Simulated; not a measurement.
# SCo3B2, HSE06: a self-consistent calculation at fixed positions

Program: an electronic-structure code (development build), plane waves with its own PAW datasets. The cell is a known structure type with other elements put in, at an estimated volume. It was generated, and needn't be a real material.

## Input

Lengths are in Å, energies in eV and positions fractional. Keys for the starting density, mixing and convergence are left out.

```yaml
crystal:
  lattice:
    - [2.504178, 4.337358, 0.0]
    - [-2.504178, 4.337358, 0.0]
    - [0.0, 0.0, 2.971697]
  atoms:
    - { symbol: S, position: [0.0, 0.0, 0.0] }
    - { symbol: Co, position: [0.5, 0.5, 0.5] }
    - { symbol: Co, position: [0.5, 0.0, 0.5] }
    - { symbol: Co, position: [0.0, 0.5, 0.5] }
    - { symbol: B, position: [0.3333, 0.3334, 0.0] }
    - { symbol: B, position: [0.6666, 0.6667, 0.0] }
kpoints:
  mp_grid: { grid: [3, 3, 4], shift: [0, 0, 0] }
magnetization:
  spin_polarized: false
scf:
  occupations: { method: fermi_dirac, width: 0.0174 }
hamiltonian:
  pseudopotentials: { kind: paw }
  xc: hse06
basis:
  ecutwfc: 420
```

## Result

The hybrid ran on the mesh above. Its free energy and density were then corrected to a 4×4×6 mesh, by adding the change that a PBE run showed between the two meshes.

- Free energy: -16581.4426 eV per cell, -2763.5738 eV per atom (its zero depends on the PAW datasets)
- Valence electrons: 63
- k-points at the start of the run: 12
- Spin: not polarised

Electrons near each atom are the smooth valence density's integral over a sphere (radii in Å: S 1.32, Co 1.39, B 1.15). The spheres may overlap, only waves up to 11 Å⁻¹ are summed, and the values aren't ionic charges.

| Atom | Electrons |
|---|---|
| S 1 | 4.81 |
| Co 2 | 17.28 |
| Co 3 | 17.27 |
| Co 4 | 17.27 |
| B 5 | 2.93 |
| B 6 | 2.93 |

Long-wave Fourier components of the smooth valence density, as its integral over the cell times exp(-iG·r), in electrons:

| h k l | d, Å | Re | Im |
|---|---|---|---|
| 0 1 0 | 4.337 | -12.7 | 0.00 |
| 1 0 0 | 4.337 | -12.7 | 0.00 |
| 1 1 0 | 4.337 | -12.7 | 0.00 |
| 0 0 1 | 2.972 | -32.7 | 0.00 |
| 1 -1 0 | 2.504 | -7.79 | 0.00 |
| 1 2 0 | 2.504 | -7.79 | 0.00 |
| 2 1 0 | 2.504 | -7.79 | 0.00 |
| 0 1 1 | 2.451 | 11.9 | 0.00 |
| 0 1 -1 | 2.451 | 11.9 | 0.00 |
| 1 0 1 | 2.451 | 11.9 | 0.00 |
| 1 0 -1 | 2.451 | 11.9 | 0.00 |
| 1 1 1 | 2.451 | 11.9 | 0.00 |
| 1 1 -1 | 2.451 | 11.9 | 0.00 |
| 0 2 0 | 2.169 | 31.2 | 0.00 |

This state isn't known to be the ground state.
